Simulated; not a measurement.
# K2Sn2As2, a composed functional: a self-consistent calculation at fixed positions

Program: an electronic-structure code (development build), plane waves with its own PAW datasets. The cell is a known structure type with other elements put in, at an estimated volume, with no exact symmetry. It was generated, and needn't be a real material.

## Input

Lengths are in Å, energies in eV and positions fractional. Keys for the starting density, mixing and convergence are left out.

```yaml
crystal:
  lattice:
    - [4.14884711, 0.01292768, -0.02542023]
    - [-2.0632279, 3.62473924, -0.00590207]
    - [-0.07942225, -0.06714577, 13.03332898]
  atoms:
    - { symbol: K, position: [0.338191, 0.655328, 0.022152] }
    - { symbol: K, position: [0.64369, 0.290602, 0.511483] }
    - { symbol: Sn, position: [0.015486, 0.036959, 0.290265] }
    - { symbol: Sn, position: [0.955161, 0.97907, 0.777221] }
    - { symbol: As, position: [0.338495, 0.62237, 0.661202] }
    - { symbol: As, position: [0.706252, 0.355768, 0.184931] }
kpoints:
  mp_grid: { grid: [5, 5, 2], shift: [0.5, 0.5, 0.0] }
magnetization:
  spin_polarized: false
scf:
  occupations: { method: fermi_dirac }
  lower_state_search: "off"
hamiltonian:
  pseudopotentials: { kind: paw }
  xc: { exchange: pbe, correlation: none }
basis:
  ecutwfc: 420
```

## Result

- Free energy: -24562.9201 eV per cell, -4093.8200 eV per atom (its zero depends on the PAW datasets)
- Energy extrapolated to zero smearing: -24562.9193 eV per cell
- Valence electrons: 76
- k-points at the start of the run: 26
- Spin: not polarised

Electrons near each atom are the smooth valence density's integral over a sphere (radii in Å: K 1.40, Sn 1.40, As 1.40). The spheres may overlap, only waves up to 11 Å⁻¹ are summed, and the values aren't ionic charges.

| Atom | Electrons |
|---|---|
| K 1 | 7.85 |
| K 2 | 7.88 |
| Sn 3 | 12.20 |
| Sn 4 | 12.14 |
| As 5 | 14.03 |
| As 6 | 14.07 |

Long-wave Fourier components of the smooth valence density, as the integral over the cell of the density times exp(-iG·r), in electrons:

| h k l | d, Å | Re | Im |
|---|---|---|---|
| 0 0 1 | 13.032 | -3.09 | -1.34 |
| 0 0 2 | 6.516 | -22.6 | -15.5 |
| 0 0 3 | 4.344 | 2.26 | 2.60 |
| 0 1 0 | 3.631 | -1.31 | -2.80 |
| 1 0 0 | 3.612 | 2.74 | 2.55 |
| 1 -1 0 | 3.593 | 3.68 | 5.16 |
| 0 1 -1 | 3.507 | 15.9 | 3.19 |
| 1 0 -1 | 3.495 | -11.8 | 2.89 |
| 0 1 1 | 3.489 | -17.7 | 3.50 |
| 1 -1 -1 | 3.468 | 15.5 | -3.94 |
| 1 0 1 | 3.467 | 15.1 | -1.49 |
| 1 -1 1 | 3.459 | -17.4 | 4.48 |
| 0 0 4 | 3.258 | 13.6 | 1.66 |
| 0 1 -2 | 3.186 | -13.3 | -17.3 |

This state isn't known to be the ground state.
